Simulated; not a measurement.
# Rb6Cl12Sc2, r2SCAN: a self-consistent calculation at fixed positions

Program: an electronic-structure code (development build), plane waves with its own PAW datasets. The cell is disordered. It was generated, and needn't be a real material.

## Input

Lengths are in Å, energies in eV and positions fractional. Keys for the starting density, mixing and convergence are left out.

```yaml
crystal:
  lattice:
    - [8.712821, 0.531104, -0.800007]
    - [1.049289, 9.988738, -0.441915]
    - [-1.061446, -2.726302, 8.017084]
  atoms:
    - { symbol: Rb, position: [0.573306, 0.64999, 0.543242] }
    - { symbol: Rb, position: [0.20201, 0.971528, 0.805924] }
    - { symbol: Rb, position: [0.185718, 0.269356, 0.447232] }
    - { symbol: Rb, position: [0.306994, 0.843319, 0.22009] }
    - { symbol: Rb, position: [0.928389, 0.62098, 0.93686] }
    - { symbol: Rb, position: [0.851856, 0.986919, 0.423438] }
    - { symbol: Cl, position: [0.053658, 0.361168, 0.100555] }
    - { symbol: Cl, position: [0.456276, 0.219875, 0.0112] }
    - { symbol: Cl, position: [0.514965, 0.063427, 0.57196] }
    - { symbol: Cl, position: [0.913748, 0.535933, 0.399289] }
    - { symbol: Cl, position: [0.848331, 0.873249, 0.753324] }
    - { symbol: Cl, position: [0.047553, 0.280334, 0.777416] }
    - { symbol: Cl, position: [0.663773, 0.313695, 0.529952] }
    - { symbol: Cl, position: [0.235195, 0.616048, 0.637659] }
    - { symbol: Cl, position: [0.334468, 0.424834, 0.243783] }
    - { symbol: Cl, position: [0.77207, 0.292979, 0.826894] }
    - { symbol: Cl, position: [0.476206, 0.320636, 0.781868] }
    - { symbol: Cl, position: [0.303837, 0.496366, 0.981691] }
    - { symbol: Sc, position: [0.805151, 0.206881, 0.134555] }
    - { symbol: Sc, position: [0.60412, 0.908799, 0.998026] }
kpoints:
  mp_grid: { grid: [2, 2, 3], shift: [0.5, 0.0, 0.0] }
magnetization:
  spin_polarized: false
scf:
  occupations: { method: fermi_dirac }
  lower_state_search: "off"
hamiltonian:
  pseudopotentials: { kind: paw }
  xc: r2scan
basis:
  ecutwfc: 500
```

## Result

- Free energy: -36965.2076 eV per cell, -1848.2604 eV per atom (its zero depends on the PAW datasets)
- Energy extrapolated to zero smearing: -36964.9452 eV per cell
- Valence electrons: 160
- k-points at the start of the run: 6
- Spin: not polarised

Electrons near each atom are the smooth valence density's integral over a sphere (radii in Å: Rb 1.40, Cl 1.28, Sc 1.40). The spheres may overlap, only waves up to 11 Å⁻¹ are summed, and the values aren't ionic charges.

| Atom | Electrons |
|---|---|
| Rb 1 | 7.45 |
| Rb 2 | 7.46 |
| Rb 3 | 7.46 |
| Rb 4 | 7.44 |
| Rb 5 | 7.45 |
| Rb 6 | 7.46 |
| Cl 7 | 6.17 |
| Cl 8 | 6.15 |
| Cl 9 | 6.18 |
| Cl 10 | 6.15 |
| Cl 11 | 6.17 |
| Cl 12 | 6.20 |
| Cl 13 | 6.17 |
| Cl 14 | 6.16 |
| Cl 15 | 6.16 |
| Cl 16 | 6.11 |
| Cl 17 | 6.10 |
| Cl 18 | 6.14 |
| Sc 19 | 9.05 |
| Sc 20 | 9.21 |

Long-wave Fourier components of the smooth valence density, as its integral over the cell times exp(-iG·r), in electrons:

| h k l | d, Å | Re | Im |
|---|---|---|---|
| 0 1 0 | 9.294 | -4.92 | -22.9 |
| 1 0 0 | 8.497 | -1.90 | 2.77 |
| 0 0 1 | 7.791 | 7.55 | 11.5 |
| 0 1 -1 | 7.360 | 3.78 | -8.14 |
| 1 1 0 | 6.579 | -5.35 | 12.6 |
| 1 1 -1 | 6.389 | -3.14 | 4.12 |
| 1 0 -1 | 6.346 | 4.93 | -0.61 |
| 1 -1 0 | 6.003 | -10.6 | 13.8 |
| 1 0 1 | 5.284 | -1.33 | -3.75 |
| 0 1 1 | 5.154 | 0.22 | -1.59 |
| 1 -1 1 | 4.992 | 1.45 | 9.43 |
| 0 2 -1 | 4.789 | -7.69 | 18.4 |
| 0 2 0 | 4.647 | -6.16 | 15.4 |
| 1 2 -1 | 4.597 | -5.73 | -5.91 |

This state isn't known to be the ground state.
